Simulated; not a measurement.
# Fe2Yb4S8, a composed functional: a self-consistent calculation at fixed positions

Program: an electronic-structure code (development build), plane waves with its own PAW datasets. The cell is strained, with displaced atoms. It was generated, and needn't be a real material.

## Input

Lengths are in Å, energies in eV and positions fractional. Keys for the starting density, mixing and convergence are left out.

```yaml
crystal:
  lattice:
    - [-0.019478, 5.381149, 5.431721]
    - [5.380164, 0.026999, 5.385243]
    - [5.43816, 5.392667, -0.030996]
  atoms:
    - { symbol: Fe, position: [0.971768, 0.00763, 0.967081] }
    - { symbol: Fe, position: [0.261229, 0.275222, 0.2271] }
    - { symbol: Yb, position: [0.652784, 0.618784, 0.565196] }
    - { symbol: Yb, position: [0.131686, 0.631509, 0.598296] }
    - { symbol: Yb, position: [0.635346, 0.622375, 0.090965] }
    - { symbol: Yb, position: [0.642507, 0.116628, 0.617326] }
    - { symbol: S, position: [0.390054, 0.354342, 0.401851] }
    - { symbol: S, position: [0.372846, 0.903642, 0.864728] }
    - { symbol: S, position: [0.375497, 0.370499, 0.884385] }
    - { symbol: S, position: [0.866494, 0.412701, 0.852432] }
    - { symbol: S, position: [0.886849, 0.419992, 0.321367] }
    - { symbol: S, position: [0.92567, 0.825418, 0.880421] }
    - { symbol: S, position: [0.361982, 0.880927, 0.363843] }
    - { symbol: S, position: [0.853727, 0.899103, 0.407828] }
kpoints:
  mp_grid: { grid: [3, 3, 3], shift: [0.0, 0.0, 0.0] }
magnetization:
  spin_polarized: false
scf:
  occupations: { method: fermi_dirac }
  lower_state_search: "off"
hamiltonian:
  pseudopotentials: { kind: paw }
  xc: { exchange: b88, correlation: lda }
basis:
  ecutwfc: 420
```

## Result

- Free energy: -72065.9822 eV per cell, -5147.5702 eV per atom (its zero depends on the PAW datasets)
- Energy extrapolated to zero smearing: -72065.5290 eV per cell
- Valence electrons: 176
- k-points at the start of the run: 14
- Spin: not polarised

Electrons near each atom are the smooth valence density's integral over a sphere (radii in Å: Fe 1.40, Yb 1.40, S 1.32). The spheres may overlap, only waves up to 11 Å⁻¹ are summed, and the values aren't ionic charges.

| Atom | Electrons |
|---|---|
| Fe 1 | 15.44 |
| Fe 2 | 15.50 |
| Yb 3 | 22.15 |
| Yb 4 | 22.21 |
| Yb 5 | 22.19 |
| Yb 6 | 22.28 |
| S 7 | 5.49 |
| S 8 | 5.34 |
| S 9 | 5.42 |
| S 10 | 5.51 |
| S 11 | 5.52 |
| S 12 | 5.60 |
| S 13 | 5.41 |
| S 14 | 5.58 |

Long-wave Fourier components of the smooth valence density, as its integral over the cell times exp(-iG·r), in electrons:

| h k l | d, Å | Re | Im |
|---|---|---|---|
| 0 0 1 | 6.280 | -18.8 | 13.0 |
| 1 0 0 | 6.262 | -11.5 | 21.8 |
| 1 1 1 | 6.233 | -17.4 | -13.1 |
| 0 1 0 | 6.191 | -18.5 | 16.9 |
| 1 1 0 | 5.423 | -3.97 | 5.47 |
| 0 1 1 | 5.418 | 1.00 | 3.77 |
| 1 0 1 | 5.373 | -1.60 | 3.87 |
| 1 0 -1 | 3.861 | 23.6 | -7.67 |
| 1 1 2 | 3.829 | 28.0 | 0.62 |
| 2 1 1 | 3.823 | 23.7 | 5.11 |
| 0 1 -1 | 3.812 | 22.3 | -12.9 |
| 1 2 1 | 3.806 | 24.5 | -4.94 |
| 1 -1 0 | 3.802 | 24.0 | -3.59 |
| 0 1 2 | 3.284 | 14.2 | 51.6 |

This state isn't known to be the ground state.
